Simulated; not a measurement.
# CsCl6Nb, PBE +U with spin-orbit coupling: a self-consistent calculation at fixed positions

Program: an electronic-structure code (development build), plane waves with its own PAW datasets. The cell is a known structure type with other elements put in, then strained and with its atoms displaced. It was generated, and needn't be a real material.

## Input

Lengths are in Å, energies in eV and positions fractional. Keys for the starting density, mixing and convergence are left out.

```yaml
crystal:
  lattice:
    - [4.861381, 2.722347, 3.538366]
    - [-4.84251, 2.866196, 3.391026]
    - [0.134013, -5.405027, 3.311531]
  atoms:
    - { symbol: Cs, position: [0.005528, 0.017595, 0.991304] }
    - { symbol: Cl, position: [0.222842, 0.598078, 0.296207] }
    - { symbol: Cl, position: [0.31527, 0.191546, 0.572767] }
    - { symbol: Cl, position: [0.561373, 0.299137, 0.180882] }
    - { symbol: Cl, position: [0.756174, 0.406057, 0.696654] }
    - { symbol: Cl, position: [0.704473, 0.76786, 0.450422] }
    - { symbol: Cl, position: [0.39649, 0.696149, 0.764472] }
    - { symbol: Nb, position: [0.51675, 0.506068, 0.524116], spin: 1, spin_axis: [0.02114, -0.8525, 0.5223] }
kpoints:
  mp_grid: { grid: [3, 3, 3], shift: [0.0, 0.5, 0.5] }
magnetization:
  noncollinear: true
  spin_orbit: true
scf:
  occupations: { method: fermi_dirac }
hamiltonian:
  pseudopotentials: { kind: paw_fr }
  xc: pbe
  hubbard:
    projectors: all-electron-ortho-atomic
    sites: [{ species: Nb, l: d, u_eff: 3.23 }]
basis:
  ecutwfc: 420
```

## Result

- Free energy: -16711.8022 eV per cell, -2088.9753 eV per atom (its zero depends on the PAW datasets)
- Energy extrapolated to zero smearing: -16711.8022 eV per cell
- Valence electrons: 64
- k-points at the start of the run: 27
- Spin: spinor wavefunctions, with every site's spin moment under 0.01 μB

Electrons near each atom are the smooth valence density's integral over a sphere (radii in Å: Cs 1.40, Cl 1.28, Nb 1.40). The spheres may overlap, only waves up to 11 Å⁻¹ are summed, and the values aren't ionic charges.

| Atom | Electrons |
|---|---|
| Cs 1 | 6.67 |
| Cl 2 | 6.23 |
| Cl 3 | 6.25 |
| Cl 4 | 6.23 |
| Cl 5 | 6.45 |
| Cl 6 | 6.39 |
| Cl 7 | 6.43 |
| Nb 8 | 11.99 |

Eigenvalues of the Hubbard occupation matrices (spin and orbital together):

- Nb 8 4d: 0.29 0.29 0.31 0.31 0.32 0.32 0.44 0.44 0.44 0.44

Long-wave Fourier components of the smooth valence density, as its integral over the cell times exp(-iG·r), in electrons:

| h k l | d, Å | Re | Im |
|---|---|---|---|
| 1 0 0 | 6.561 | -17.5 | -0.36 |
| 0 1 0 | 6.495 | -15.2 | -0.02 |
| 0 0 1 | 6.282 | -15.8 | 2.97 |
| 1 -1 0 | 4.849 | 14.8 | -2.78 |
| 0 1 -1 | 4.823 | 14.5 | -2.56 |
| 1 0 -1 | 4.697 | 16.6 | 0.75 |
| 1 1 0 | 4.414 | 16.3 | -1.20 |
| 1 0 1 | 4.393 | 13.1 | -3.12 |
| 0 1 1 | 4.261 | 13.2 | -3.60 |
| 1 -1 1 | 3.920 | -9.05 | 2.25 |
| 1 1 -1 | 3.853 | -8.26 | 0.29 |
| 1 -1 -1 | 3.761 | -9.12 | -0.51 |
| 1 1 1 | 3.411 | 16.1 | 4.37 |
| 2 0 0 | 3.280 | 0.86 | -1.13 |

This state isn't known to be the ground state.
